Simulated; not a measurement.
# O2Cd2Br6, a composed functional: a self-consistent calculation at fixed positions

Program: an electronic-structure code (development build), plane waves with its own PAW datasets. The cell is a known structure type with other elements put in, at an estimated volume, with no exact symmetry. It was generated, and needn't be a real material.

## Input

Lengths are in Å, energies in eV and positions fractional. Keys for the starting density, mixing and convergence are left out.

```yaml
crystal:
  lattice:
    - [-0.08477491, 3.98770132, -0.04882955]
    - [8.44931677, -2.17902513, 0.04525083]
    - [3.70470855, 0.0257704, -8.64130411]
  atoms:
    - { symbol: O, position: [0.761021, 0.473686, 0.573524] }
    - { symbol: O, position: [0.176802, 0.538219, 0.420677] }
    - { symbol: Cd, position: [0.205198, 0.381641, 0.697978] }
    - { symbol: Cd, position: [0.726644, 0.613549, 0.276808] }
    - { symbol: Br, position: [0.44271, 0.641473, 0.724607] }
    - { symbol: Br, position: [0.629852, 0.349967, 0.230385] }
    - { symbol: Br, position: [0.619597, 0.224259, 0.934028] }
    - { symbol: Br, position: [0.38596, 0.785384, 0.05577] }
    - { symbol: Br, position: [0.017968, 0.066557, 0.650196] }
    - { symbol: Br, position: [0.967004, 0.906557, 0.360047] }
kpoints:
  mp_grid: { grid: [5, 3, 2], shift: [0.0, 0.5, 0.5] }
magnetization:
  spin_polarized: false
scf:
  occupations: { method: fermi_dirac }
  lower_state_search: "off"
hamiltonian:
  pseudopotentials: { kind: paw }
  xc:
    exchange: { pbe: { weight: 1.0, kappa: 0.862, mu: 0.1813 } }
    correlation: pbe
basis:
  ecutwfc: 420
```

## Result

- Free energy: -34149.5611 eV per cell, -3414.9561 eV per atom (its zero depends on the PAW datasets)
- Energy extrapolated to zero smearing: -34149.2551 eV per cell
- Valence electrons: 94
- k-points at the start of the run: 15
- Spin: not polarised

Electrons near each atom are the smooth valence density's integral over a sphere (radii in Å: O 0.95, Cd 1.40, Br 1.40). The spheres may overlap, only waves up to 11 Å⁻¹ are summed, and the values aren't ionic charges.

| Atom | Electrons |
|---|---|
| O 1 | 5.31 |
| O 2 | 5.31 |
| Cd 3 | 18.77 |
| Cd 4 | 18.67 |
| Br 5 | 6.01 |
| Br 6 | 5.95 |
| Br 7 | 5.87 |
| Br 8 | 5.91 |
| Br 9 | 5.82 |
| Br 10 | 5.80 |

Long-wave Fourier components of the smooth valence density, as its integral over the cell times exp(-iG·r), in electrons:

| h k l | d, Å | Re | Im |
|---|---|---|---|
| 0 0 1 | 8.649 | -15.8 | -0.34 |
| 0 1 0 | 7.728 | -33.3 | 0.63 |
| 0 1 1 | 7.377 | 36.7 | 1.01 |
| 0 1 -1 | 4.888 | -10.2 | -1.30 |
| 0 1 2 | 4.625 | 10.5 | 3.97 |
| 0 0 2 | 4.324 | -26.4 | -6.20 |
| 0 2 1 | 4.193 | -36.3 | -0.56 |
| 1 -1 0 | 3.905 | 15.9 | 2.23 |
| 0 2 0 | 3.864 | 7.26 | 0.47 |
| 1 0 0 | 3.813 | 0.04 | 2.87 |
| 0 2 2 | 3.688 | 10.3 | 1.50 |
| 1 -1 -1 | 3.663 | 15.5 | -0.59 |
| 1 0 1 | 3.655 | 14.4 | 6.35 |
| 1 -1 1 | 3.463 | -34.6 | -4.35 |

This state isn't known to be the ground state.
